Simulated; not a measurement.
# Se8Nb4Mn2, PBE: a self-consistent calculation at fixed positions

Program: an electronic-structure code (development build), plane waves with its own PAW datasets. The cell is a known structure type with other elements put in, at an estimated volume. It was generated, and needn't be a real material.

## Input

Lengths are in Å, energies in eV and positions fractional. Keys for the starting density, mixing and convergence are left out.

```yaml
crystal:
  lattice:
    - [0.0, 5.431635, 5.431635]
    - [5.431635, 0.0, 5.431635]
    - [5.431635, 5.431635, 0.0]
  atoms:
    - { symbol: Se, position: [0.25737, 0.25737, 0.25737] }
    - { symbol: Se, position: [0.27211, 0.74263, 0.74263] }
    - { symbol: Se, position: [0.25737, 0.25737, 0.72789] }
    - { symbol: Se, position: [0.74263, 0.27211, 0.74263] }
    - { symbol: Se, position: [0.72789, 0.25737, 0.25737] }
    - { symbol: Se, position: [0.74263, 0.74263, 0.74263] }
    - { symbol: Se, position: [0.25737, 0.72789, 0.25737] }
    - { symbol: Se, position: [0.74263, 0.74263, 0.27211] }
    - { symbol: Nb, position: [0.5, 0.5, 0.5] }
    - { symbol: Nb, position: [0.0, 0.5, 0.5] }
    - { symbol: Nb, position: [0.5, 0.5, 0.0] }
    - { symbol: Nb, position: [0.5, 0.0, 0.5] }
    - { symbol: Mn, position: [0.125, 0.125, 0.125] }
    - { symbol: Mn, position: [0.875, 0.875, 0.875] }
kpoints:
  mp_grid: { grid: [3, 3, 3], shift: [0.0, 0.0, 0.0] }
magnetization:
  spin_polarized: false
scf:
  occupations: { method: fermi_dirac }
  lower_state_search: "off"
hamiltonian:
  pseudopotentials: { kind: paw }
  xc: pbe
basis:
  ecutwfc: 420
```

## Result

- Free energy: -69763.0855 eV per cell, -4983.0775 eV per atom (its zero depends on the PAW datasets)
- Energy extrapolated to zero smearing: -69762.7023 eV per cell
- Valence electrons: 210
- k-points at the start of the run: 4
- Spin: not polarised

Electrons near each atom are the smooth valence density's integral over a sphere (radii in Å: Se 1.40, Nb 1.40, Mn 1.40). The spheres may overlap, only waves up to 11 Å⁻¹ are summed, and the values aren't ionic charges.

| Atom | Electrons |
|---|---|
| Se 1 | 15.17 |
| Se 2 | 15.17 |
| Se 3 | 15.17 |
| Se 4 | 15.17 |
| Se 5 | 15.17 |
| Se 6 | 15.17 |
| Se 7 | 15.17 |
| Se 8 | 15.17 |
| Nb 9 | 11.29 |
| Nb 10 | 11.29 |
| Nb 11 | 11.29 |
| Nb 12 | 11.29 |
| Mn 13 | 14.27 |
| Mn 14 | 14.27 |

Long-wave Fourier components of the smooth valence density, as its integral over the cell times exp(-iG·r), in electrons:

| h k l | d, Å | Re | Im |
|---|---|---|---|
| 0 0 1 | 6.272 | -10.6 | 0.00 |
| 0 1 0 | 6.272 | -10.6 | 0.00 |
| 1 0 0 | 6.272 | -10.6 | 0.00 |
| 1 1 1 | 6.272 | 10.6 | 0.00 |
| 0 1 -1 | 3.841 | 24.3 | 0.00 |
| 1 0 -1 | 3.841 | 24.3 | 0.00 |
| 1 1 2 | 3.841 | -24.3 | 0.00 |
| 1 2 1 | 3.841 | -24.3 | 0.00 |
| 1 -1 0 | 3.841 | 24.3 | 0.00 |
| 2 1 1 | 3.841 | -24.3 | 0.00 |
| 0 2 1 | 3.275 | -28.0 | 0.00 |
| 1 1 -1 | 3.275 | 28.0 | 0.00 |
| 1 2 0 | 3.275 | -28.0 | 0.00 |
| 2 0 1 | 3.275 | -28.0 | 0.00 |

This state isn't known to be the ground state.
